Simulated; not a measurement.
# S4Pd2, r2SCAN: a self-consistent calculation at fixed positions

Program: an electronic-structure code (development build), plane waves with its own PAW datasets. The cell is a known structure type with other elements put in, at an estimated volume. It was generated, and needn't be a real material.

## Input

Lengths are in Å, energies in eV and positions fractional. Keys for the starting density, mixing and convergence are left out.

```yaml
crystal:
  lattice:
    - [3.62471433, 0.0, 0.0]
    - [0.0, 3.62471433, 0.0]
    - [0.0, 0.0, 7.39530407]
  atoms:
    - { symbol: S, position: [0.0, 0.0, 0.0] }
    - { symbol: S, position: [0.5, 0.5, 0.0] }
    - { symbol: S, position: [0.5, 0.0, 0.63] }
    - { symbol: S, position: [0.0, 0.5, 0.37] }
    - { symbol: Pd, position: [0.5, 0.0, 0.27] }
    - { symbol: Pd, position: [0.0, 0.5, 0.73] }
kpoints:
  mp_grid: { grid: [5, 5, 3], shift: [0.5, 0.5, 0.0] }
magnetization:
  spin_polarized: false
scf:
  occupations: { method: cold, width: 0.0211 }
  lower_state_search: "off"
hamiltonian:
  pseudopotentials: { kind: paw }
  xc: r2scan
basis:
  ecutwfc: 500
```

## Result

- Free energy: -17592.2222 eV per cell, -2932.0370 eV per atom (its zero depends on the PAW datasets)
- Energy extrapolated to zero smearing: -17592.2218 eV per cell
- Valence electrons: 60
- k-points at the start of the run: 12
- Spin: not polarised

Electrons near each atom are the smooth valence density's integral over a sphere (radii in Å: S 1.32, Pd 1.40). The spheres may overlap, only waves up to 11 Å⁻¹ are summed, and the values aren't ionic charges.

| Atom | Electrons |
|---|---|
| S 1 | 5.22 |
| S 2 | 5.22 |
| S 3 | 5.13 |
| S 4 | 5.13 |
| Pd 5 | 17.15 |
| Pd 6 | 17.15 |

Long-wave Fourier components of the smooth valence density, as its integral over the cell times exp(-iG·r), in electrons:

| h k l | d, Å | Re | Im |
|---|---|---|---|
| 0 0 1 | 7.395 | -0.98 | 0.00 |
| 0 0 2 | 3.698 | -19.5 | 0.00 |
| 0 1 1 | 3.255 | 0.00 | -20.2 |
| 0 1 -1 | 3.255 | 0.00 | 20.2 |
| 1 0 1 | 3.255 | 0.00 | 20.2 |
| 1 0 -1 | 3.255 | 0.00 | -20.2 |
| 0 1 2 | 2.588 | 0.00 | 1.32 |
| 0 1 -2 | 2.588 | 0.00 | -1.32 |
| 1 0 2 | 2.588 | 0.00 | -1.32 |
| 1 0 -2 | 2.588 | 0.00 | 1.32 |
| 1 1 0 | 2.563 | -20.2 | 0.00 |
| 1 -1 0 | 2.563 | -20.2 | 0.00 |
| 0 0 3 | 2.465 | 13.0 | 0.00 |
| 1 1 1 | 2.422 | 7.74 | 0.00 |

This state isn't known to be the ground state.
